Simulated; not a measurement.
# Cd2Tb2F12, PBE: a self-consistent calculation at fixed positions

Program: an electronic-structure code (development build), plane waves with its own PAW datasets. The cell matches entry 2100003 of the Crystallography Open Database, at 1.013 times its volume per atom.

## Input

Lengths are in Å, energies in eV and positions fractional. Keys for the starting density, mixing and convergence are left out.

```yaml
crystal:
  lattice:
    - [5.210283, 0.0, 0.0]
    - [0.0, 5.210283, 0.0]
    - [0.0, 0.0, 7.728006]
  atoms:
    - { symbol: Cd, position: [0.0, 0.0, 0.5] }
    - { symbol: Cd, position: [0.0, 0.0, 0.0] }
    - { symbol: Tb, position: [0.5, 0.5, 0.75] }
    - { symbol: Tb, position: [0.5, 0.5, 0.25] }
    - { symbol: F, position: [0.2, 0.262, 0.3224] }
    - { symbol: F, position: [0.738, 0.2, 0.8224] }
    - { symbol: F, position: [0.8, 0.738, 0.3224] }
    - { symbol: F, position: [0.262, 0.8, 0.8224] }
    - { symbol: F, position: [0.8, 0.738, 0.6776] }
    - { symbol: F, position: [0.262, 0.8, 0.1776] }
    - { symbol: F, position: [0.2, 0.262, 0.6776] }
    - { symbol: F, position: [0.738, 0.2, 0.1776] }
    - { symbol: F, position: [0.351, 0.693, 0.5] }
    - { symbol: F, position: [0.307, 0.351, 0.0] }
    - { symbol: F, position: [0.649, 0.307, 0.5] }
    - { symbol: F, position: [0.693, 0.649, 0.0] }
kpoints:
  mp_grid: { grid: [4, 4, 3], shift: [0.0, 0.0, 0.0] }
magnetization:
  spin_polarized: false
scf:
  occupations: { method: fermi_dirac }
  lower_state_search: "off"
hamiltonian:
  pseudopotentials: { kind: paw }
  xc: pbe
basis:
  ecutwfc: 420
```

## Result

- Free energy: -46096.6359 eV per cell, -2881.0397 eV per atom (its zero depends on the PAW datasets)
- Energy extrapolated to zero smearing: -46095.8010 eV per cell
- Valence electrons: 162
- k-points at the start of the run: 12
- Spin: not polarised

Electrons near each atom are the smooth valence density's integral over a sphere (radii in Å: Cd 1.40, Tb 1.40, F 0.96). The spheres may overlap, only waves up to 11 Å⁻¹ are summed, and the values aren't ionic charges.

| Atom | Electrons |
|---|---|
| Cd 1 | 18.53 |
| Cd 2 | 18.53 |
| Tb 3 | 17.13 |
| Tb 4 | 17.13 |
| F 5 | 6.70 |
| F 6 | 6.70 |
| F 7 | 6.70 |
| F 8 | 6.70 |
| F 9 | 6.70 |
| F 10 | 6.70 |
| F 11 | 6.70 |
| F 12 | 6.70 |
| F 13 | 6.69 |
| F 14 | 6.69 |
| F 15 | 6.69 |
| F 16 | 6.69 |

Long-wave Fourier components of the smooth valence density, as the integral over the cell of the density times exp(-iG·r), in electrons:

| h k l | d, Å | Re | Im |
|---|---|---|---|
| 0 1 0 | 5.210 | -3.00 | 0.00 |
| 1 0 0 | 5.210 | -3.00 | 0.00 |
| 0 1 1 | 4.320 | 1.20 | 0.00 |
| 0 1 -1 | 4.320 | 1.20 | 0.00 |
| 1 0 1 | 4.320 | -1.20 | 0.00 |
| 1 0 -1 | 4.320 | -1.20 | 0.00 |
| 0 0 2 | 3.864 | -1.78 | 0.00 |
| 1 1 0 | 3.684 | 60.0 | 0.00 |
| 1 -1 0 | 3.684 | 60.0 | 0.00 |
| 1 1 1 | 3.326 | 1.82 | 0.00 |
| 1 1 -1 | 3.326 | 1.82 | 0.00 |
| 1 -1 1 | 3.326 | -1.82 | 0.00 |
| 1 -1 -1 | 3.326 | -1.82 | 0.00 |
| 0 1 2 | 3.104 | 37.2 | 0.00 |

This state isn't known to be the ground state. Spin polarisation was switched off, and a magnetic state may lie much lower.
